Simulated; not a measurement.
# Ge4Cu4La2, r2SCAN: a self-consistent calculation at fixed positions

Program: an electronic-structure code (development build), plane waves with its own PAW datasets. The cell is a known structure type with other elements put in, then strained and with its atoms displaced. It was generated, and needn't be a real material.

## Input

Lengths are in Å, energies in eV and positions fractional. Keys for the starting density, mixing and convergence are left out.

```yaml
crystal:
  lattice:
    - [4.006733, -0.049483, -0.025082]
    - [-0.049483, 4.226338, 0.081427]
    - [-0.059048, 0.191694, 9.640567]
  atoms:
    - { symbol: Ge, position: [0.982214, 0.502235, 0.862282] }
    - { symbol: Ge, position: [0.497328, 0.02591, 0.123692] }
    - { symbol: Cu, position: [0.012215, 0.485764, 0.639257] }
    - { symbol: Cu, position: [0.49179, 0.988365, 0.365867] }
    - { symbol: La, position: [0.014122, 0.507942, 0.237396] }
    - { symbol: La, position: [0.510578, 0.991995, 0.757829] }
    - { symbol: Ge, position: [0.050836, 0.989801, 0.489867] }
    - { symbol: Ge, position: [0.479084, 0.520543, 0.501296] }
    - { symbol: Cu, position: [0.978042, 0.99231, 0.005828] }
    - { symbol: Cu, position: [0.492391, 0.523349, 0.990291] }
kpoints:
  mp_grid: { grid: [5, 4, 2], shift: [0.0, 0.0, 0.5] }
magnetization:
  spin_polarized: false
scf:
  occupations: { method: fermi_dirac }
  lower_state_search: "off"
hamiltonian:
  pseudopotentials: { kind: paw }
  xc: r2scan
basis:
  ecutwfc: 500
```

## Result

- Free energy: -56270.0090 eV per cell, -5627.0009 eV per atom (its zero depends on the PAW datasets)
- Energy extrapolated to zero smearing: -56269.9736 eV per cell
- Valence electrons: 154
- k-points at the start of the run: 20
- Spin: not polarised

Electrons near each atom are the smooth valence density's integral over a sphere (radii in Å: Ge 1.40, Cu 1.40, La 1.40). The spheres may overlap, only waves up to 11 Å⁻¹ are summed, and the values aren't ionic charges.

| Atom | Electrons |
|---|---|
| Ge 1 | 13.50 |
| Ge 2 | 13.42 |
| Cu 3 | 19.10 |
| Cu 4 | 19.15 |
| La 5 | 8.35 |
| La 6 | 8.36 |
| Ge 7 | 13.35 |
| Ge 8 | 13.23 |
| Cu 9 | 18.92 |
| Cu 10 | 18.91 |

Long-wave Fourier components of the smooth valence density, as its integral over the cell times exp(-iG·r), in electrons:

| h k l | d, Å | Re | Im |
|---|---|---|---|
| 0 0 1 | 9.635 | 5.53 | 0.92 |
| 0 0 2 | 4.817 | 36.5 | 1.71 |
| 0 1 0 | 4.223 | 0.11 | 4.08 |
| 1 0 0 | 4.006 | -0.72 | -4.68 |
| 0 1 1 | 3.924 | 0.67 | -31.2 |
| 0 1 -1 | 3.814 | -0.36 | 31.2 |
| 1 0 -1 | 3.714 | 1.86 | -18.4 |
| 1 0 1 | 3.683 | -1.47 | 34.8 |
| 0 1 2 | 3.239 | -1.58 | 13.8 |
| 0 0 3 | 3.212 | 17.8 | -3.98 |
| 0 1 -2 | 3.116 | 7.27 | -4.85 |
| 1 0 -2 | 3.098 | -2.08 | 9.41 |
| 1 0 2 | 3.062 | -4.25 | -15.0 |
| 1 -1 0 | 2.941 | -8.45 | 3.35 |

This state isn't known to be the ground state.
